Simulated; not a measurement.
# Ga3La3Mg3, r2SCAN: a self-consistent calculation at fixed positions

Program: an electronic-structure code (development build), plane waves with its own PAW datasets. The cell is a crystal's, with a point defect. It was generated, and needn't be a real material.

## Input

Lengths are in Å, energies in eV and positions fractional. Keys for the starting density, mixing and convergence are left out.

```yaml
crystal:
  lattice:
    - [7.611575, -0.004164, -0.005156]
    - [-3.809394, 6.597195, 0.004814]
    - [-0.003117, 0.001561, 4.601094]
  atoms:
    - { symbol: Ga, position: [0.327518, 0.654974, 0.491199] }
    - { symbol: La, position: [0.662914, 0.358138, 0.5032] }
    - { symbol: Ga, position: [0.040938, 0.027557, 0.991348] }
    - { symbol: Mg, position: [0.246527, 0.017807, 0.482336] }
    - { symbol: Mg, position: [0.728711, 0.757289, 0.540256] }
    - { symbol: Mg, position: [0.996138, 0.27816, 0.479046] }
    - { symbol: La, position: [0.590094, 0.990511, 0.006654] }
    - { symbol: La, position: [0.404349, 0.418977, 0.988501] }
    - { symbol: Ga, position: [0.99764, 0.570402, 0.971807] }
kpoints:
  mp_grid: { grid: [3, 3, 4], shift: [0.5, 0.0, 0.5] }
magnetization:
  spin_polarized: false
scf:
  occupations: { method: gaussian, width: 0.2045 }
  lower_state_search: "off"
hamiltonian:
  pseudopotentials: { kind: paw }
  xc: r2scan
basis:
  ecutwfc: 500
```

## Result

- Free energy: -35943.9400 eV per cell, -3993.7711 eV per atom (its zero depends on the PAW datasets)
- Energy extrapolated to zero smearing: -35943.8659 eV per cell
- Valence electrons: 102
- k-points at the start of the run: 18
- Spin: not polarised

Electrons near each atom are the smooth valence density's integral over a sphere (radii in Å: Ga 1.40, La 1.40, Mg 1.40). The spheres may overlap, only waves up to 11 Å⁻¹ are summed, and the values aren't ionic charges.

| Atom | Electrons |
|---|---|
| Ga 1 | 12.01 |
| La 2 | 8.48 |
| Ga 3 | 11.94 |
| Mg 4 | 8.94 |
| Mg 5 | 8.97 |
| Mg 6 | 8.97 |
| La 7 | 8.21 |
| La 8 | 8.35 |
| Ga 9 | 11.74 |

Long-wave Fourier components of the smooth valence density, as the integral over the cell of the density times exp(-iG·r), in electrons:

| h k l | d, Å | Re | Im |
|---|---|---|---|
| 1 -1 0 | 6.596 | 2.63 | 3.48 |
| 0 1 0 | 6.595 | -2.27 | 1.53 |
| 1 0 0 | 6.590 | 6.92 | -6.11 |
| 0 0 1 | 4.601 | -7.15 | 2.35 |
| 1 -2 0 | 3.809 | 19.0 | -2.69 |
| 2 -1 0 | 3.806 | 2.10 | -1.87 |
| 1 1 0 | 3.805 | 3.57 | -8.17 |
| 1 -1 -1 | 3.776 | 0.60 | -8.44 |
| 0 1 1 | 3.775 | 1.22 | -5.03 |
| 1 0 -1 | 3.774 | 14.4 | 0.66 |
| 0 1 -1 | 3.772 | 7.17 | -0.96 |
| 1 0 1 | 3.771 | 8.56 | 2.83 |
| 1 -1 1 | 3.771 | 3.29 | -4.86 |
| 2 -2 0 | 3.298 | 5.31 | -4.83 |

This state isn't known to be the ground state.
